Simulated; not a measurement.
# La3Ni2O6, a composed functional: a self-consistent calculation at fixed positions

Program: an electronic-structure code (development build), plane waves with its own PAW datasets. The cell matches entry 4101345 of the Crystallography Open Database, at 1.017 times its volume per atom.

## Input

Lengths are in Å, energies in eV and positions fractional. Keys for the starting density, mixing and convergence are left out.

```yaml
crystal:
  lattice:
    - [-1.99518839, 1.99518839, 9.71069441]
    - [1.99518839, -1.99518839, 9.71069441]
    - [1.99518839, 1.99518839, -9.71069441]
  atoms:
    - { symbol: La, position: [0.5, 0.5, 0.0] }
    - { symbol: La, position: [0.317, 0.317, 0.0] }
    - { symbol: La, position: [0.683, 0.683, 0.0] }
    - { symbol: Ni, position: [0.0826, 0.0826, 0.0] }
    - { symbol: Ni, position: [0.9174, 0.9174, 0.0] }
    - { symbol: O, position: [0.75, 0.25, 0.5] }
    - { symbol: O, position: [0.25, 0.75, 0.5] }
    - { symbol: O, position: [0.5838, 0.0838, 0.5] }
    - { symbol: O, position: [0.0838, 0.5838, 0.5] }
    - { symbol: O, position: [0.4162, 0.9162, 0.5] }
    - { symbol: O, position: [0.9162, 0.4162, 0.5] }
kpoints:
  mp_grid: { grid: [5, 5, 6], shift: [0.0, 0.0, 0.0] }
magnetization:
  spin_polarized: false
scf:
  occupations: { method: fermi_dirac, width: 0.0419 }
  lower_state_search: "off"
hamiltonian:
  pseudopotentials: { kind: paw }
  xc: { exchange: r2scan, correlation: pbesol }
basis:
  ecutwfc: 500
```

## Result

- Free energy: -33958.9054 eV per cell, -3087.1732 eV per atom (its zero depends on the PAW datasets)
- Energy extrapolated to zero smearing: -33958.8989 eV per cell
- Valence electrons: 105
- k-points at the start of the run: 48
- Spin: not polarised

Electrons near each atom are the smooth valence density's integral over a sphere (radii in Å: La 1.40, Ni 1.38, O 0.95). The spheres may overlap, only waves up to 11 Å⁻¹ are summed, and the values aren't ionic charges.

| Atom | Electrons |
|---|---|
| La 1 | 8.21 |
| La 2 | 8.24 |
| La 3 | 8.24 |
| Ni 4 | 17.85 |
| Ni 5 | 17.85 |
| O 6 | 5.77 |
| O 7 | 5.77 |
| O 8 | 5.72 |
| O 9 | 5.72 |
| O 10 | 5.72 |
| O 11 | 5.72 |

Long-wave Fourier components of the smooth valence density, as its integral over the cell times exp(-iG·r), in electrons:

| h k l | d, Å | Re | Im |
|---|---|---|---|
| 1 1 -1 | 9.711 | 14.2 | 0.00 |
| 2 2 -2 | 4.855 | -9.88 | 0.00 |
| 0 1 0 | 3.909 | 15.5 | 0.00 |
| 0 1 -1 | 3.909 | 15.5 | 0.00 |
| 1 0 0 | 3.909 | 15.5 | 0.00 |
| 1 0 -1 | 3.909 | 15.5 | 0.00 |
| 1 2 -2 | 3.397 | 4.91 | 0.00 |
| 1 2 -1 | 3.397 | 4.91 | 0.00 |
| 2 1 -2 | 3.397 | 4.91 | 0.00 |
| 2 1 -1 | 3.397 | 4.91 | 0.00 |
| 3 3 -3 | 3.237 | -44.6 | 0.00 |
| 0 0 1 | 2.822 | 10.9 | 0.00 |
| 1 -1 0 | 2.822 | 10.9 | 0.00 |
| 2 3 -3 | 2.783 | -31.8 | 0.00 |

This state isn't known to be the ground state.
